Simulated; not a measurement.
# O2Pa2Br6, PBE: a self-consistent calculation at fixed positions

Program: an electronic-structure code (development build), plane waves with its own PAW datasets. The cell is strained, with displaced atoms. It was generated, and needn't be a real material.

## Input

Lengths are in Å, energies in eV and positions fractional. Keys for the starting density, mixing and convergence are left out.

```yaml
crystal:
  lattice:
    - [0.009642, 3.973771, 0.020271]
    - [8.465129, -1.965824, -0.295095]
    - [4.041806, -0.035434, -8.765386]
  atoms:
    - { symbol: O, position: [0.752125, 0.464021, 0.57093] }
    - { symbol: O, position: [0.274506, 0.533318, 0.42269] }
    - { symbol: Pa, position: [0.195201, 0.395443, 0.681083] }
    - { symbol: Pa, position: [0.815365, 0.603127, 0.308617] }
    - { symbol: Br, position: [0.340281, 0.662732, 0.737669] }
    - { symbol: Br, position: [0.679581, 0.341656, 0.242517] }
    - { symbol: Br, position: [0.609861, 0.231936, 0.939253] }
    - { symbol: Br, position: [0.383327, 0.766478, 0.068589] }
    - { symbol: Br, position: [0.038864, 0.087093, 0.648118] }
    - { symbol: Br, position: [0.941317, 0.912612, 0.350598] }
kpoints:
  mp_grid: { grid: [5, 3, 2], shift: [0.5, 0.0, 0.0] }
magnetization:
  spin_polarized: false
scf:
  occupations: { method: gaussian, width: 0.163 }
  lower_state_search: "off"
hamiltonian:
  pseudopotentials: { kind: paw }
  xc: pbe
basis:
  ecutwfc: 420
```

## Result

- Free energy: -45144.8674 eV per cell, -4514.4867 eV per atom (its zero depends on the PAW datasets)
- Energy extrapolated to zero smearing: -45144.8674 eV per cell
- Valence electrons: 80
- k-points at the start of the run: 16
- Spin: not polarised

Electrons near each atom are the smooth valence density's integral over a sphere (radii in Å: O 0.95, Pa 1.40, Br 1.40). The spheres may overlap, only waves up to 11 Å⁻¹ are summed, and the values aren't ionic charges.

| Atom | Electrons |
|---|---|
| O 1 | 5.79 |
| O 2 | 5.78 |
| Pa 3 | 9.82 |
| Pa 4 | 9.78 |
| Br 5 | 6.14 |
| Br 6 | 6.13 |
| Br 7 | 6.06 |
| Br 8 | 6.10 |
| Br 9 | 6.05 |
| Br 10 | 6.03 |

Long-wave Fourier components of the smooth valence density, as its integral over the cell times exp(-iG·r), in electrons:

| h k l | d, Å | Re | Im |
|---|---|---|---|
| 0 0 1 | 8.624 | -15.3 | -0.81 |
| 0 1 1 | 7.640 | 24.4 | 0.34 |
| 0 1 0 | 7.572 | -22.9 | -0.08 |
| 0 1 2 | 4.783 | -0.34 | -0.08 |
| 0 1 -1 | 4.733 | 0.50 | -0.70 |
| 0 0 2 | 4.312 | -9.70 | -1.86 |
| 0 2 1 | 4.237 | -19.8 | -0.59 |
| 1 0 0 | 3.852 | 1.86 | 0.48 |
| 1 -1 0 | 3.835 | 0.12 | 0.58 |
| 0 2 2 | 3.820 | 6.38 | 1.37 |
| 0 2 0 | 3.786 | 5.10 | 0.18 |
| 1 -1 -1 | 3.677 | 3.24 | -1.57 |
| 1 0 1 | 3.662 | 2.02 | 0.10 |
| 1 0 -1 | 3.388 | -21.0 | 0.52 |

This state isn't known to be the ground state.
